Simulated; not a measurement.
# PaO2, PBE: a self-consistent calculation at fixed positions

Program: an electronic-structure code (development build), plane waves with its own PAW datasets. The cell matches entry 9009026 of the Crystallography Open Database, at 1.048 times its volume per atom.

## Input

Lengths are in Å, energies in eV and positions fractional. Keys for the starting density, mixing and convergence are left out.

```yaml
crystal:
  lattice:
    - [0.0, 2.79539, 2.79539]
    - [2.79539, 0.0, 2.79539]
    - [2.79539, 2.79539, 0.0]
  atoms:
    - { symbol: Pa, position: [0.0, 0.0, 0.0] }
    - { symbol: O, position: [0.25, 0.25, 0.25] }
    - { symbol: O, position: [0.75, 0.75, 0.75] }
kpoints:
  mp_grid: { grid: [6, 6, 6], shift: [0.0, 0.0, 0.0] }
magnetization:
  spin_polarized: false
scf:
  occupations: { method: fermi_dirac }
  lower_state_search: "off"
hamiltonian:
  pseudopotentials: { kind: paw }
  xc: pbe
basis:
  ecutwfc: 420
```

## Result

- Free energy: -14788.3430 eV per cell, -4929.4477 eV per atom (its zero depends on the PAW datasets)
- Energy extrapolated to zero smearing: -14788.2753 eV per cell
- Valence electrons: 25
- k-points at the start of the run: 16
- Spin: not polarised

Electrons near each atom are the smooth valence density's integral over a sphere (radii in Å: Pa 1.40, O 0.95). The spheres may overlap, only waves up to 11 Å⁻¹ are summed, and the values aren't ionic charges.

| Atom | Electrons |
|---|---|
| Pa 1 | 9.68 |
| O 2 | 5.70 |
| O 3 | 5.70 |

Long-wave Fourier components of the smooth valence density, as its integral over the cell times exp(-iG·r), in electrons:

| h k l | d, Å | Re | Im |
|---|---|---|---|
| 0 0 1 | 3.228 | 5.36 | 0.00 |
| 0 1 0 | 3.228 | 5.36 | 0.00 |
| 1 0 0 | 3.228 | 5.36 | 0.00 |
| 1 1 1 | 3.228 | 5.36 | 0.00 |
| 0 1 1 | 2.795 | -4.44 | 0.00 |
| 1 0 1 | 2.795 | -4.44 | 0.00 |
| 1 1 0 | 2.795 | -4.44 | 0.00 |
| 0 1 -1 | 1.977 | 7.61 | 0.00 |
| 1 0 -1 | 1.977 | 7.61 | 0.00 |
| 1 1 2 | 1.977 | 7.61 | 0.00 |
| 1 2 1 | 1.977 | 7.61 | 0.00 |
| 1 -1 0 | 1.977 | 7.61 | 0.00 |
| 2 1 1 | 1.977 | 7.61 | 0.00 |
| 0 1 2 | 1.686 | 0.74 | 0.00 |

This state isn't known to be the ground state.
